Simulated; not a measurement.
# O2F4Sn4, r2SCAN: a self-consistent calculation at fixed positions

Program: an electronic-structure code (development build), plane waves with its own PAW datasets. The cell is strained, with displaced atoms. It was generated, and needn't be a real material.

## Input

Lengths are in Å, energies in eV and positions fractional. Keys for the starting density, mixing and convergence are left out.

```yaml
crystal:
  lattice:
    - [4.613511, 3.993322, -0.002767]
    - [4.597375, -3.974749, 0.021889]
    - [0.680667, 0.016737, -4.93201]
  atoms:
    - { symbol: O, position: [0.392796, 0.391371, 0.701275] }
    - { symbol: O, position: [0.604099, 0.607175, 0.30349] }
    - { symbol: F, position: [0.851865, 0.493443, 0.803184] }
    - { symbol: F, position: [0.508627, 0.141144, 0.197361] }
    - { symbol: F, position: [0.146036, 0.497621, 0.197568] }
    - { symbol: F, position: [0.493132, 0.853126, 0.800542] }
    - { symbol: Sn, position: [0.298632, 0.714104, 0.496723] }
    - { symbol: Sn, position: [0.70821, 0.304062, 0.504185] }
    - { symbol: Sn, position: [0.216011, 0.214167, 0.985343] }
    - { symbol: Sn, position: [0.783675, 0.781705, 0.007263] }
kpoints:
  mp_grid: { grid: [3, 3, 4], shift: [0.0, 0.0, 0.5] }
magnetization:
  spin_polarized: false
scf:
  occupations: { method: gaussian, width: 0.042 }
  lower_state_search: "off"
hamiltonian:
  pseudopotentials: { kind: paw }
  xc: r2scan
basis:
  ecutwfc: 500
```

## Result

- Free energy: -28533.8083 eV per cell, -2853.3808 eV per atom (its zero depends on the PAW datasets)
- Energy extrapolated to zero smearing: -28533.8083 eV per cell
- Valence electrons: 96
- k-points at the start of the run: 18
- Spin: not polarised

Electrons near each atom are the smooth valence density's integral over a sphere (radii in Å: O 0.95, F 0.96, Sn 1.40). The spheres may overlap, only waves up to 11 Å⁻¹ are summed, and the values aren't ionic charges.

| Atom | Electrons |
|---|---|
| O 1 | 5.78 |
| O 2 | 5.81 |
| F 3 | 6.76 |
| F 4 | 6.73 |
| F 5 | 6.74 |
| F 6 | 6.75 |
| Sn 7 | 12.18 |
| Sn 8 | 12.23 |
| Sn 9 | 12.29 |
| Sn 10 | 12.26 |

Long-wave Fourier components of the smooth valence density, as the integral over the cell of the density times exp(-iG·r), in electrons:

| h k l | d, Å | Re | Im |
|---|---|---|---|
| 1 0 0 | 6.012 | -15.6 | 0.16 |
| 0 1 0 | 5.993 | -15.2 | 0.12 |
| 0 0 1 | 4.933 | 4.80 | 0.61 |
| 1 1 0 | 4.564 | -10.3 | -2.19 |
| 1 0 1 | 4.001 | 8.97 | -0.08 |
| 1 -1 0 | 3.984 | -2.00 | -0.42 |
| 0 1 1 | 3.976 | 9.46 | -0.48 |
| 0 1 -1 | 3.661 | 11.2 | -0.33 |
| 1 0 -1 | 3.650 | 11.9 | -0.11 |
| 1 1 1 | 3.600 | -30.7 | 1.27 |
| 1 1 -1 | 3.146 | -45.9 | 1.17 |
| 1 -1 1 | 3.109 | 24.1 | 0.72 |
| 1 -1 -1 | 3.090 | 22.6 | -0.12 |
| 2 0 0 | 3.006 | -18.2 | 0.42 |

This state isn't known to be the ground state.
